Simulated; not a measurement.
# BaTiO3, PBE0: a self-consistent calculation at fixed positions

Program: an electronic-structure code (development build), plane waves with its own PAW datasets. The cell is strained, with displaced atoms. It was generated, and needn't be a real material.

## Input

Lengths are in Å, energies in eV and positions fractional. Keys for the starting density, mixing and convergence are left out.

```yaml
crystal:
  lattice:
    - [4.079017, -0.023957, 0.009936]
    - [-0.013638, 4.063245, 0.017057]
    - [0.020194, 0.02723, 4.018558]
  atoms:
    - { symbol: Ba, position: [0.010357, 0.024878, 0.00764] }
    - { symbol: Ti, position: [0.488249, 0.454874, 0.486274], spin: 1.0 }
    - { symbol: O, position: [0.510727, 0.479123, 0.990001] }
    - { symbol: O, position: [0.030923, 0.513857, 0.529806] }
    - { symbol: O, position: [0.528984, 0.01006, 0.553165] }
kpoints:
  mp_grid: { grid: [3, 3, 3], shift: [0, 0, 0] }
magnetization:
  spin_polarized: true
scf:
  occupations: { method: fermi_dirac, width: 0.0757 }
hamiltonian:
  pseudopotentials: { kind: paw }
  xc: pbe0
basis:
  ecutwfc: 420
```

## Result

The hybrid ran on the mesh above. Its free energy and density were then corrected to a 5×5×5 mesh, by adding the change that a PBE run showed between the two meshes.

- Free energy: -10162.5012 eV per cell, -2032.5002 eV per atom (its zero depends on the PAW datasets)
- Valence electrons: 40
- k-points at the start of the run: 14
- Spin: collinear, with every site's spin moment under 0.01 μB

Electrons near each atom are the smooth valence density's integral over a sphere (radii in Å: Ba 1.40, Ti 1.40, O 0.95). The spheres may overlap, only waves up to 11 Å⁻¹ are summed, and the values aren't ionic charges.

| Atom | Electrons |
|---|---|
| Ba 1 | 7.42 |
| Ti 2 | 11.68 |
| O 3 | 5.73 |
| O 4 | 5.73 |
| O 5 | 5.74 |

Long-wave Fourier components of the smooth valence density, as its integral over the cell times exp(-iG·r), in electrons:

| h k l | d, Å | Re | Im |
|---|---|---|---|
| 1 0 0 | 4.079 | -8.50 | -0.73 |
| 0 1 0 | 4.063 | -8.19 | -3.84 |
| 0 0 1 | 4.018 | -8.08 | 2.03 |
| 1 -1 0 | 2.892 | 5.43 | -1.02 |
| 1 0 1 | 2.873 | 5.20 | 0.26 |
| 0 1 1 | 2.873 | 5.30 | 1.54 |
| 1 1 0 | 2.865 | 5.36 | 4.36 |
| 1 0 -1 | 2.852 | 5.47 | 1.16 |
| 0 1 -1 | 2.841 | 5.46 | 0.00 |
| 1 -1 -1 | 2.350 | 7.35 | 2.06 |
| 1 1 1 | 2.347 | 6.76 | -6.26 |
| 1 -1 1 | 2.345 | 6.80 | -2.42 |
| 1 1 -1 | 2.319 | 7.30 | -1.88 |
| 2 0 0 | 2.039 | 14.7 | -2.17 |

This state isn't known to be the ground state. A hybrid can settle in a wrong state on a partly filled d or f shell, so these values are doubtful.
